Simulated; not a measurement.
# Cr2Cl4, r2SCAN0: a self-consistent calculation at fixed positions

Program: an electronic-structure code (development build), plane waves with its own PAW datasets. The cell matches entry 2310476 of the Crystallography Open Database, at 1.043 times its volume per atom.

## Input

Lengths are in Å, energies in eV and positions fractional. Keys for the starting density, mixing and convergence are left out.

```yaml
crystal:
  lattice:
    - [6.71385104, 0.0, 0.0]
    - [0.0, 6.04053929, 0.0]
    - [0.0, 0.0, 3.52880254]
  atoms:
    - { symbol: Cr, position: [0.0, 0.0, 0.0], spin: 3.0 }
    - { symbol: Cr, position: [0.5, 0.5, 0.5], spin: -3.0 }
    - { symbol: Cl, position: [0.359, 0.27, 0.0] }
    - { symbol: Cl, position: [0.641, 0.73, 0.0] }
    - { symbol: Cl, position: [0.859, 0.23, 0.5] }
    - { symbol: Cl, position: [0.141, 0.77, 0.5] }
kpoints:
  mp_grid: { grid: [3, 3, 5], shift: [0, 0, 0] }
magnetization:
  spin_polarized: true
scf:
  occupations: { method: fermi_dirac }
hamiltonian:
  pseudopotentials: { kind: paw }
  xc: r2scan0
basis:
  ecutwfc: 500
```

## Result

- Free energy: -11105.5585 eV per cell, -1850.9264 eV per atom (its zero depends on the PAW datasets)
- Energy extrapolated to zero smearing: -11105.5585 eV per cell
- Valence electrons: 56
- k-points at the start of the run: 15
- Spin: collinear
- Total spin moment of the cell: about 0.0 μB

Electrons near each atom are the smooth valence density's integral over a sphere (radii in Å: Cr 1.40, Cl 1.28). The spheres may overlap, only waves up to 11 Å⁻¹ are summed, and the values aren't ionic charges. The spin moments are the program's own, from other spheres that don't overlap.

| Atom | Electrons | Spin moment, μB |
|---|---|---|
| Cr 1 | 12.89 | 3.52 |
| Cr 2 | 12.89 | -3.52 |
| Cl 3 | 6.28 | 0.03 |
| Cl 4 | 6.28 | 0.03 |
| Cl 5 | 6.28 | -0.03 |
| Cl 6 | 6.28 | -0.03 |

Long-wave Fourier components of the smooth valence density, as its integral over the cell times exp(-iG·r), in electrons:

| h k l | d, Å | Re | Im |
|---|---|---|---|
| 1 1 0 | 4.490 | 24.1 | 0.00 |
| 1 -1 0 | 4.490 | 24.1 | 0.00 |
| 2 0 0 | 3.357 | 16.8 | 0.00 |
| 1 0 1 | 3.124 | 9.65 | 0.00 |
| 1 0 -1 | 3.124 | 9.65 | 0.00 |
| 0 1 1 | 3.047 | 17.0 | 0.00 |
| 0 1 -1 | 3.047 | 17.0 | 0.00 |
| 0 2 0 | 3.020 | 5.12 | 0.00 |
| 2 1 0 | 2.934 | 13.2 | 0.00 |
| 2 -1 0 | 2.934 | -13.2 | 0.00 |
| 1 1 1 | 2.775 | -9.59 | 0.00 |
| 1 1 -1 | 2.775 | -9.59 | 0.00 |
| 1 -1 1 | 2.775 | 9.59 | 0.00 |
| 1 -1 -1 | 2.775 | 9.59 | 0.00 |

This state isn't known to be the ground state.
